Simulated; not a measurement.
# SmBr3Cs, LDA: a self-consistent calculation at fixed positions

Program: an electronic-structure code (development build), plane waves with its own PAW datasets. The cell is a known structure type with other elements put in, at an estimated volume. It was generated, and needn't be a real material.

## Input

Lengths are in Å, energies in eV and positions fractional. Keys for the starting density, mixing and convergence are left out.

```yaml
crystal:
  lattice:
    - [6.2895381, 0.0, 0.0]
    - [0.0, 6.2895381, 0.0]
    - [0.0, 0.0, 6.2895381]
  atoms:
    - { symbol: Sm, position: [0.0, 0.0, 0.0], spin: 6.0 }
    - { symbol: Br, position: [0.5, 0.0, 0.0] }
    - { symbol: Br, position: [0.0, 0.5, 0.0] }
    - { symbol: Br, position: [0.0, 0.0, 0.5] }
    - { symbol: Cs, position: [0.5, 0.5, 0.5] }
kpoints:
  mp_grid: { grid: [3, 3, 3], shift: [0.0, 0.0, 0.0] }
magnetization:
  spin_polarized: true
scf:
  occupations: { method: gaussian, width: 0.0538 }
hamiltonian:
  pseudopotentials: { kind: paw }
  xc: lda
basis:
  ecutwfc: 420
```

## Result

- Free energy: -21643.2643 eV per cell, -4328.6529 eV per atom (its zero depends on the PAW datasets)
- Energy extrapolated to zero smearing: -21643.2462 eV per cell
- Valence electrons: 46
- k-points at the start of the run: 14 (the crystal's symmetry wasn't imposed)
- Spin: collinear
- Total spin moment of the cell: about 6.0 μB

Electrons near each atom are the smooth valence density's integral over a sphere (radii in Å: Sm 1.40, Br 1.40, Cs 1.40). The spheres may overlap, only waves up to 11 Å⁻¹ are summed, and the values aren't ionic charges. The spin moments are the program's own, from other spheres that don't overlap.

| Atom | Electrons | Spin moment, μB |
|---|---|---|
| Sm 1 | 13.69 | 5.87 |
| Br 2 | 6.04 | -0.01 |
| Br 3 | 6.04 | -0.01 |
| Br 4 | 6.04 | -0.01 |
| Cs 5 | 6.65 | 0.00 |

Long-wave Fourier components of the smooth valence density, as its integral over the cell times exp(-iG·r), in electrons:

| h k l | d, Å | Re | Im |
|---|---|---|---|
| 0 0 1 | 6.290 | 12.6 | 0.00 |
| 0 1 0 | 6.290 | 12.6 | 0.00 |
| 1 0 0 | 6.290 | 12.6 | 0.00 |
| 0 1 1 | 4.447 | 11.9 | 0.00 |
| 0 1 -1 | 4.447 | 11.9 | 0.00 |
| 1 0 1 | 4.447 | 11.9 | 0.00 |
| 1 0 -1 | 4.447 | 11.9 | 0.00 |
| 1 1 0 | 4.447 | 11.9 | 0.00 |
| 1 -1 0 | 4.447 | 11.9 | 0.00 |
| 1 1 1 | 3.631 | -5.46 | 0.00 |
| 1 1 -1 | 3.631 | -5.46 | 0.00 |
| 1 -1 1 | 3.631 | -5.46 | 0.00 |
| 1 -1 -1 | 3.631 | -5.46 | 0.00 |
| 0 0 2 | 3.145 | 21.9 | 0.00 |

This state isn't known to be the ground state. An open f shell has many self-consistent states, and a run often ends in a higher one.
